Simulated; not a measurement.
# Mg4Pd4Eu4, r2SCAN: a self-consistent calculation at fixed positions

Program: an electronic-structure code (development build), plane waves with its own PAW datasets. The cell is a crystal's, with a point defect. It was generated, and needn't be a real material.

## Input

Lengths are in Å, energies in eV and positions fractional. Keys for the starting density, mixing and convergence are left out.

```yaml
crystal:
  lattice:
    - [7.779063, 0.091952, 0.061479]
    - [0.053702, 4.478171, -0.004092]
    - [0.070647, -0.008052, 8.752562]
  atoms:
    - { symbol: Mg, position: [0.139832, 0.243062, 0.06191] }
    - { symbol: Mg, position: [0.357487, 0.737895, 0.565313] }
    - { symbol: Pd, position: [0.634097, 0.239159, 0.437637] }
    - { symbol: Mg, position: [0.863992, 0.738871, 0.932865] }
    - { symbol: Pd, position: [0.280354, 0.246028, 0.379218] }
    - { symbol: Mg, position: [0.228552, 0.749213, 0.881345] }
    - { symbol: Pd, position: [0.776966, 0.258602, 0.115648] }
    - { symbol: Pd, position: [0.722211, 0.745499, 0.621776] }
    - { symbol: Eu, position: [0.025327, 0.240747, 0.675823] }
    - { symbol: Eu, position: [0.467201, 0.744277, 0.178072] }
    - { symbol: Eu, position: [0.526611, 0.25008, 0.824881] }
    - { symbol: Eu, position: [0.973137, 0.748435, 0.321202] }
kpoints:
  mp_grid: { grid: [3, 4, 2], shift: [0.5, 0.5, 0.0] }
magnetization:
  spin_polarized: false
scf:
  occupations: { method: fermi_dirac, width: 0.0261 }
  lower_state_search: standard
hamiltonian:
  pseudopotentials: { kind: paw }
  xc: r2scan
basis:
  ecutwfc: 500
```

## Result

- Free energy: -70743.7099 eV per cell, -5895.3092 eV per atom (its zero depends on the PAW datasets)
- Energy extrapolated to zero smearing: -70743.6725 eV per cell
- Valence electrons: 180
- k-points at the start of the run: 12
- Spin: not polarised

Electrons near each atom are the smooth valence density's integral over a sphere (radii in Å: Mg 1.40, Pd 1.40, Eu 1.40). The spheres may overlap, only waves up to 11 Å⁻¹ are summed, and the values aren't ionic charges.

| Atom | Electrons |
|---|---|
| Mg 1 | 8.96 |
| Mg 2 | 8.90 |
| Pd 3 | 17.13 |
| Mg 4 | 8.93 |
| Pd 5 | 17.23 |
| Mg 6 | 9.09 |
| Pd 7 | 17.22 |
| Pd 8 | 17.21 |
| Eu 9 | 14.65 |
| Eu 10 | 14.63 |
| Eu 11 | 14.65 |
| Eu 12 | 14.60 |

Long-wave Fourier components of the smooth valence density, as its integral over the cell times exp(-iG·r), in electrons:

| h k l | d, Å | Re | Im |
|---|---|---|---|
| 0 0 1 | 8.752 | -11.9 | -7.55 |
| 1 0 0 | 7.777 | -6.86 | 12.1 |
| 1 0 1 | 5.860 | 4.12 | 1.39 |
| 1 0 -1 | 5.768 | 11.8 | -0.99 |
| 0 1 0 | 4.477 | -0.59 | -12.9 |
| 0 0 2 | 4.376 | 0.68 | -1.56 |
| 0 1 -1 | 3.989 | 5.04 | 0.92 |
| 0 1 1 | 3.982 | -8.10 | 1.09 |
| 1 1 0 | 3.921 | -0.40 | 2.46 |
| 2 0 0 | 3.888 | -8.89 | -2.06 |
| 1 -1 0 | 3.841 | 1.28 | -4.39 |
| 1 0 2 | 3.840 | 18.6 | -0.93 |
| 1 0 -2 | 3.788 | -24.3 | 8.27 |
| 1 1 1 | 3.586 | 14.6 | -10.8 |

This state isn't known to be the ground state.
